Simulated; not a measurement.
# Ga2Si2, a composed functional: a self-consistent calculation at fixed positions

Program: an electronic-structure code (development build), plane waves with its own PAW datasets. The cell is a known structure type with other elements put in, then strained and with its atoms displaced. It was generated, and needn't be a real material.

## Input

Lengths are in Å, energies in eV and positions fractional. Keys for the starting density, mixing and convergence are left out.

```yaml
crystal:
  lattice:
    - [1.733654, 2.982781, 0.018199]
    - [-1.750867, 2.992719, 0.00875]
    - [0.015507, 0.025534, 5.680908]
  atoms:
    - { symbol: Ga, position: [0.639325, 0.665345, 0.002412] }
    - { symbol: Ga, position: [0.355931, 0.304744, 0.540809] }
    - { symbol: Si, position: [0.632778, 0.678706, 0.377204] }
    - { symbol: Si, position: [0.319904, 0.35859, 0.890129] }
kpoints:
  mp_grid: { grid: [6, 6, 3], shift: [0.0, 0.0, 0.0] }
magnetization:
  spin_polarized: false
scf:
  occupations: { method: gaussian, width: 0.0321 }
  lower_state_search: "off"
hamiltonian:
  pseudopotentials: { kind: paw }
  xc:
    exchange: { pbe: { weight: 1.0, kappa: 0.474, mu: 0.2239 } }
    correlation: lyp
basis:
  ecutwfc: 420
```

## Result

- Free energy: -8816.8721 eV per cell, -2204.2180 eV per atom (its zero depends on the PAW datasets)
- Energy extrapolated to zero smearing: -8816.8715 eV per cell
- Valence electrons: 34
- k-points at the start of the run: 56
- Spin: not polarised

Electrons near each atom are the smooth valence density's integral over a sphere (radii in Å: Ga 1.40, Si 1.40). The spheres may overlap, only waves up to 11 Å⁻¹ are summed, and the values aren't ionic charges.

| Atom | Electrons |
|---|---|
| Ga 1 | 13.25 |
| Ga 2 | 13.11 |
| Si 3 | 4.05 |
| Si 4 | 4.63 |

Long-wave Fourier components of the smooth valence density, as its integral over the cell times exp(-iG·r), in electrons:

| h k l | d, Å | Re | Im |
|---|---|---|---|
| 0 0 1 | 5.681 | 0.55 | 2.60 |
| 0 1 0 | 3.018 | -9.03 | -0.60 |
| 1 0 0 | 3.002 | -12.9 | -0.39 |
| 1 1 0 | 2.988 | -8.87 | -0.87 |
| 0 0 2 | 2.840 | 16.8 | -2.68 |
| 0 1 -1 | 2.665 | -4.79 | 14.9 |
| 0 1 1 | 2.665 | 1.31 | 13.4 |
| 1 0 1 | 2.665 | 2.47 | 11.0 |
| 1 1 1 | 2.654 | -1.44 | -15.0 |
| 1 0 -1 | 2.644 | -2.91 | 13.1 |
| 1 1 -1 | 2.634 | 4.35 | -12.8 |
| 1 0 2 | 2.073 | -10.9 | 2.69 |
| 0 1 -2 | 2.068 | -2.60 | -0.82 |
| 0 1 2 | 2.068 | -8.71 | 1.47 |

This state isn't known to be the ground state.
